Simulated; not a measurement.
# N2Sm2, LDA +U: a self-consistent calculation at fixed positions

Program: an electronic-structure code (development build), plane waves with its own PAW datasets. The cell matches entry 1537955 of the Crystallography Open Database, at 0.988 times its volume per atom.

## Input

Lengths are in Å, energies in eV and positions fractional. Keys for the starting density, mixing and convergence are left out.

```yaml
crystal:
  lattice:
    - [2.50346604, 5.00693208, 2.50346604]
    - [2.50346604, 0.0, 2.50346604]
    - [-2.50346604, 0.0, 2.50346604]
  atoms:
    - { symbol: "N", position: [0.0, 0.0, 0.0] }
    - { symbol: "N", position: [0.5, 0.0, 0.5] }
    - { symbol: Sm, position: [0.0, 0.5, 0.5], spin: 5, spin_axis: [-0.70711, 0.0, 0.70711] }
    - { symbol: Sm, position: [0.5, 0.5, 0.0], spin: -5, spin_axis: [-0.70711, 0.0, 0.70711] }
kpoints:
  mp_grid: { grid: [4, 6, 5], shift: [0.0, 0.5, 0.5] }
magnetization:
  noncollinear: true
  spin_orbit: false
scf:
  occupations: { method: gaussian, width: 0.0595 }
hamiltonian:
  pseudopotentials: { kind: paw }
  xc: lda
  hubbard:
    projectors: all-electron-ortho-atomic
    sites: [{ species: Sm, l: f, u_eff: 3.44 }]
basis:
  ecutwfc: 420
```

## Result

- Free energy: -16847.9745 eV per cell, -4211.9936 eV per atom (its zero depends on the PAW datasets)
- Energy extrapolated to zero smearing: -16847.9745 eV per cell
- Valence electrons: 42
- k-points at the start of the run: 120 (the crystal's symmetry wasn't imposed)
- Spin: spinor wavefunctions
- Total spin moment of the cell: about (0.0, 0.0, 0.0) μB

Electrons near each atom are the smooth valence density's integral over a sphere (radii in Å: N 1.02, Sm 1.40). The spheres may overlap, only waves up to 11 Å⁻¹ are summed, and the values aren't ionic charges. The spin moments are the program's own, under a smooth weight round each atom that overlaps its neighbours', so an atom can show some of a neighbour's spin and they needn't add up to the total.

| Atom | Electrons | Spin moment (x, y, z), μB |
|---|---|---|
| N 1 | 4.77 | 0.02, 0.00, -0.02 |
| N 2 | 4.77 | -0.02, 0.00, 0.02 |
| Sm 3 | 13.77 | -3.40, 0.00, 3.40 |
| Sm 4 | 13.77 | 3.40, 0.00, -3.40 |

Eigenvalues of the Hubbard occupation matrices (spin and orbital together):

- Sm 3 4f: 0.00 0.01 0.01 0.01 0.01 0.01 0.02 0.06 0.07 0.99 1.00 1.00 1.00 1.00
- Sm 4 4f: 0.00 0.01 0.01 0.01 0.01 0.01 0.02 0.06 0.07 0.99 1.00 1.00 1.00 1.00

Long-wave Fourier components of the smooth valence density, as its integral over the cell times exp(-iG·r), in electrons:

| h k l | d, Å | Re | Im |
|---|---|---|---|
| 2 1 0 | 2.891 | -9.89 | 0.00 |
| 0 1 0 | 2.891 | -9.89 | 0.00 |
| 1 0 1 | 2.891 | -9.89 | 0.00 |
| 1 0 -1 | 2.891 | -9.89 | 0.00 |
| 1 1 1 | 2.503 | 20.0 | 0.00 |
| 1 1 -1 | 2.503 | 20.0 | 0.00 |
| 2 0 0 | 2.503 | 20.0 | 0.00 |
| 3 1 1 | 1.770 | 11.0 | 0.00 |
| 3 1 -1 | 1.770 | 11.0 | 0.00 |
| 0 0 2 | 1.770 | 10.9 | 0.00 |
| 1 -1 1 | 1.770 | 11.0 | 0.00 |
| 1 -1 -1 | 1.770 | 11.0 | 0.00 |
| 2 2 0 | 1.770 | 10.9 | 0.00 |
| 0 1 2 | 1.510 | -3.28 | 0.00 |

This state isn't known to be the ground state. An open f shell has many self-consistent states, and a run often ends in a higher one.
